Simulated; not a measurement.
# Er2Li4, PBE: a self-consistent calculation at fixed positions

Program: an electronic-structure code (development build), plane waves with its own PAW datasets. The cell is a known structure type with other elements put in, at an estimated volume. It was generated, and needn't be a real material.

## Input

Lengths are in Å, energies in eV and positions fractional. Keys for the starting density, mixing and convergence are left out.

```yaml
crystal:
  lattice:
    - [4.65238644, 0.0, 0.0]
    - [-4.65238745, 8.05817145, 0.0]
    - [0.0, 0.0, 3.00168194]
  atoms:
    - { symbol: Er, position: [0.0, 0.0, 0.0] }
    - { symbol: Er, position: [0.0, 0.5, 0.0] }
    - { symbol: Li, position: [0.3333, 0.33335, 0.5] }
    - { symbol: Li, position: [0.3333, 0.83335, 0.5] }
    - { symbol: Li, position: [0.6666, 0.16665, 0.5] }
    - { symbol: Li, position: [0.6666, 0.66665, 0.5] }
kpoints:
  mp_grid: { grid: [5, 3, 6], shift: [0.5, 0.0, 0.5] }
magnetization:
  spin_polarized: true
scf:
  occupations: { method: fermi_dirac, width: 0.047 }
hamiltonian:
  pseudopotentials: { kind: paw }
  xc: pbe
basis:
  ecutwfc: 420
```

## Result

- Free energy: -24991.2411 eV per cell, -4165.2069 eV per atom (its zero depends on the PAW datasets)
- Energy extrapolated to zero smearing: -24991.1822 eV per cell
- Valence electrons: 56
- k-points at the start of the run: 24
- Spin: collinear
- Total spin moment of the cell: about 5.6 μB

Electrons near each atom are the smooth valence density's integral over a sphere (radii in Å: Er 1.40, Li 1.40). The spheres may overlap, only waves up to 11 Å⁻¹ are summed, and the values aren't ionic charges. The spin moments are the program's own, from other spheres that don't overlap.

| Atom | Electrons | Spin moment, μB |
|---|---|---|
| Er 1 | 20.03 | 2.62 |
| Er 2 | 20.03 | 2.62 |
| Li 3 | 2.83 | 0.02 |
| Li 4 | 2.83 | 0.02 |
| Li 5 | 2.83 | 0.02 |
| Li 6 | 2.83 | 0.02 |

Long-wave Fourier components of the smooth valence density, as its integral over the cell times exp(-iG·r), in electrons:

| h k l | d, Å | Re | Im |
|---|---|---|---|
| 0 2 0 | 4.029 | 29.5 | 0.00 |
| 1 0 0 | 4.029 | 29.5 | 0.00 |
| 1 -2 0 | 4.029 | 29.5 | 0.00 |
| 0 0 1 | 3.002 | 21.3 | 0.00 |
| 0 2 1 | 2.407 | 27.8 | 0.00 |
| 0 2 -1 | 2.407 | 27.8 | 0.00 |
| 1 0 1 | 2.407 | 27.8 | 0.00 |
| 1 0 -1 | 2.407 | 27.8 | 0.00 |
| 1 -2 1 | 2.407 | 27.8 | 0.00 |
| 1 -2 -1 | 2.407 | 27.8 | 0.00 |
| 1 -4 0 | 2.326 | 30.3 | 0.00 |
| 1 2 0 | 2.326 | 30.2 | 0.00 |
| 2 -2 0 | 2.326 | 30.2 | 0.00 |
| 0 4 0 | 2.014 | 17.8 | 0.00 |

This state isn't known to be the ground state. An open f shell has many self-consistent states, and a run often ends in a higher one.
